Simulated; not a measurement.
# Rh, a composed functional: a self-consistent calculation at fixed positions

Program: an electronic-structure code (development build), plane waves with its own PAW datasets. The system is an isolated atom, molecule or cluster in a periodic box.

## Input

Lengths are in Å, energies in eV and positions fractional. Keys for the starting density, mixing and convergence are left out.

```yaml
crystal:
  lattice:
    - [10.838793, 0.0, 0.0]
    - [0.0, 10.935431, 0.0]
    - [0.0, 0.0, 10.941214]
  atoms:
    - { symbol: Rh, position: [0.5, 0.5, 0.5], spin: 3.0 }
kpoints:
  mp_grid: { grid: [1, 1, 1], shift: [0.0, 0.0, 0.0] }
magnetization:
  spin_polarized: true
scf:
  occupations: { method: gaussian, width: 0.0248 }
hamiltonian:
  pseudopotentials: { kind: paw }
  xc:
    exchange: { pbe: { weight: 1.0, kappa: 0.986, mu: 0.2558 } }
    correlation: pbe
basis:
  ecutwfc: 420
```

## Result

- Free energy: -6427.4919 eV per cell, -6427.4919 eV per atom (its zero depends on the PAW datasets)
- Energy extrapolated to zero smearing: -6427.4919 eV per cell
- Valence electrons: 17
- k-points at the start of the run: 1
- Spin: collinear
- Total spin moment of the cell: about 3.0 μB

Electrons near each atom are the smooth valence density's integral over a sphere (radii in Å: Rh 1.40). The spheres may overlap, only waves up to 11 Å⁻¹ are summed, and the values aren't ionic charges. The spin moments are the program's own, from other spheres that don't overlap.

| Atom | Electrons | Spin moment, μB |
|---|---|---|
| Rh 1 | 15.56 | 3.00 |

Long-wave Fourier components of the smooth valence density, as its integral over the cell times exp(-iG·r), in electrons:

| h k l | d, Å | Re | Im |
|---|---|---|---|
| 0 0 1 | 10.941 | -16.3 | 0.00 |
| 0 1 0 | 10.935 | -16.3 | 0.00 |
| 1 0 0 | 10.839 | -16.3 | 0.00 |
| 0 1 1 | 7.735 | 15.7 | 0.00 |
| 0 1 -1 | 7.735 | 15.7 | 0.00 |
| 1 0 1 | 7.700 | 15.6 | 0.00 |
| 1 0 -1 | 7.700 | 15.6 | 0.00 |
| 1 1 0 | 7.698 | 15.6 | 0.00 |
| 1 -1 0 | 7.698 | 15.6 | 0.00 |
| 1 1 1 | 6.296 | -15.1 | 0.00 |
| 1 1 -1 | 6.296 | -15.1 | 0.00 |
| 1 -1 1 | 6.296 | -15.1 | 0.00 |
| 1 -1 -1 | 6.296 | -15.1 | 0.00 |
| 0 0 2 | 5.471 | 14.5 | 0.00 |

This state isn't known to be the ground state.
